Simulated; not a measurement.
# I2Na2O7, PBE: a self-consistent calculation at fixed positions

Program: an electronic-structure code (development build), plane waves with its own PAW datasets. The cell is a crystal's, with a point defect. It was generated, and needn't be a real material.

## Input

Lengths are in Å, energies in eV and positions fractional. Keys for the starting density, mixing and convergence are left out.

```yaml
crystal:
  lattice:
    - [-0.067826, 5.329098, -0.050412]
    - [5.371452, -0.067826, -0.073486]
    - [2.734063, 2.68706, -5.693877]
  atoms:
    - { symbol: I, position: [0.002509, 0.99456, 0.996665] }
    - { symbol: I, position: [0.746738, 0.254566, 0.484329] }
    - { symbol: Na, position: [0.50572, 0.504523, 0.994746] }
    - { symbol: Na, position: [0.243146, 0.745841, 0.50024] }
    - { symbol: O, position: [0.2313, 0.845753, 0.84009] }
    - { symbol: O, position: [0.59012, 0.182239, 0.347043] }
    - { symbol: O, position: [0.053353, 0.493422, 0.339557] }
    - { symbol: O, position: [0.520133, 0.39166, 0.66333] }
    - { symbol: O, position: [0.147826, 0.064106, 0.159689] }
    - { symbol: O, position: [0.836283, 0.934712, 0.66027] }
    - { symbol: O, position: [0.701281, 0.76822, 0.153074] }
kpoints:
  mp_grid: { grid: [4, 4, 3], shift: [0.5, 0.5, 0.0] }
magnetization:
  spin_polarized: false
scf:
  occupations: { method: gaussian, width: 0.1115 }
  lower_state_search: "off"
hamiltonian:
  pseudopotentials: { kind: paw }
  xc: pbe
basis:
  ecutwfc: 420
```

## Result

- Free energy: -21958.2323 eV per cell, -1996.2029 eV per atom (its zero depends on the PAW datasets)
- Energy extrapolated to zero smearing: -21958.2323 eV per cell
- Valence electrons: 94
- k-points at the start of the run: 24
- Spin: not polarised

Electrons near each atom are the smooth valence density's integral over a sphere (radii in Å: I 1.40, Na 1.40, O 0.95). The spheres may overlap, only waves up to 11 Å⁻¹ are summed, and the values aren't ionic charges.

| Atom | Electrons |
|---|---|
| I 1 | 17.11 |
| I 2 | 17.40 |
| Na 3 | 8.24 |
| Na 4 | 8.24 |
| O 5 | 5.83 |
| O 6 | 5.95 |
| O 7 | 5.84 |
| O 8 | 5.77 |
| O 9 | 5.83 |
| O 10 | 5.67 |
| O 11 | 5.95 |

Long-wave Fourier components of the smooth valence density, as its integral over the cell times exp(-iG·r), in electrons:

| h k l | d, Å | Re | Im |
|---|---|---|---|
| 0 0 1 | 5.630 | -2.69 | -5.15 |
| 0 1 1 | 4.901 | 6.33 | 15.3 |
| 1 0 1 | 4.853 | 10.5 | -14.8 |
| 0 1 0 | 4.793 | 11.3 | -3.28 |
| 1 0 0 | 4.778 | 5.68 | 7.18 |
| 1 -1 0 | 3.831 | 4.14 | -6.67 |
| 1 1 1 | 3.733 | -4.14 | 1.17 |
| 1 -1 -1 | 3.176 | 35.5 | -5.14 |
| 1 1 2 | 3.161 | 30.5 | 0.52 |
| 1 -1 1 | 3.158 | 39.5 | 3.65 |
| 0 1 2 | 3.118 | 5.37 | -7.92 |
| 1 0 2 | 3.097 | 9.20 | 4.50 |
| 1 1 0 | 3.064 | 34.7 | 5.26 |
| 1 0 -1 | 3.039 | 2.87 | -4.92 |

This state isn't known to be the ground state.
